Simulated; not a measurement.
# MoSb, PBE: a self-consistent calculation at fixed positions

Program: an electronic-structure code (development build), plane waves with its own PAW datasets. The cell is a known structure type with other elements put in, then strained and with its atoms displaced. It was generated, and needn't be a real material.

## Input

Lengths are in Å, energies in eV and positions fractional. Keys for the starting density, mixing and convergence are left out.

```yaml
crystal:
  lattice:
    - [0.004271, 2.93913, 2.943196]
    - [2.945825, 0.002573, 2.944894]
    - [2.944438, 2.93944, 0.00396]
  atoms:
    - { symbol: Mo, position: [0.987516, 0.056956, 0.993005] }
    - { symbol: Sb, position: [0.576398, 0.477453, 0.477317] }
kpoints:
  mp_grid: { grid: [5, 5, 5], shift: [0.0, 0.5, 0.0] }
magnetization:
  spin_polarized: false
scf:
  occupations: { method: gaussian, width: 0.1131 }
  lower_state_search: "off"
hamiltonian:
  pseudopotentials: { kind: paw }
  xc: pbe
basis:
  ecutwfc: 420
```

## Result

- Free energy: -11438.3007 eV per cell, -5719.1503 eV per atom (its zero depends on the PAW datasets)
- Energy extrapolated to zero smearing: -11438.2854 eV per cell
- Valence electrons: 29
- k-points at the start of the run: 63
- Spin: not polarised

Electrons near each atom are the smooth valence density's integral over a sphere (radii in Å: Mo 1.40, Sb 1.40). The spheres may overlap, only waves up to 11 Å⁻¹ are summed, and the values aren't ionic charges.

| Atom | Electrons |
|---|---|
| Mo 1 | 12.37 |
| Sb 2 | 13.18 |

Long-wave Fourier components of the smooth valence density, as its integral over the cell times exp(-iG·r), in electrons:

| h k l | d, Å | Re | Im |
|---|---|---|---|
| 1 1 1 | 3.400 | -1.18 | -0.12 |
| 0 1 0 | 3.396 | -1.58 | -4.49 |
| 0 0 1 | 3.394 | -1.04 | -1.02 |
| 1 0 0 | 3.394 | -0.03 | 5.27 |
| 0 1 1 | 2.943 | 15.4 | 0.08 |
| 1 1 0 | 2.942 | 15.4 | -4.95 |
| 1 0 1 | 2.938 | 15.6 | -1.93 |
| 1 2 1 | 2.083 | 10.0 | -2.97 |
| 1 1 2 | 2.080 | 10.7 | -1.22 |
| 2 1 1 | 2.080 | 9.45 | -4.57 |
| 1 0 -1 | 2.079 | 9.68 | -3.41 |
| 1 -1 0 | 2.078 | 9.25 | -1.57 |
| 0 1 -1 | 2.078 | 10.5 | -1.85 |
| 1 2 2 | 1.776 | -2.01 | -2.15 |

This state isn't known to be the ground state.
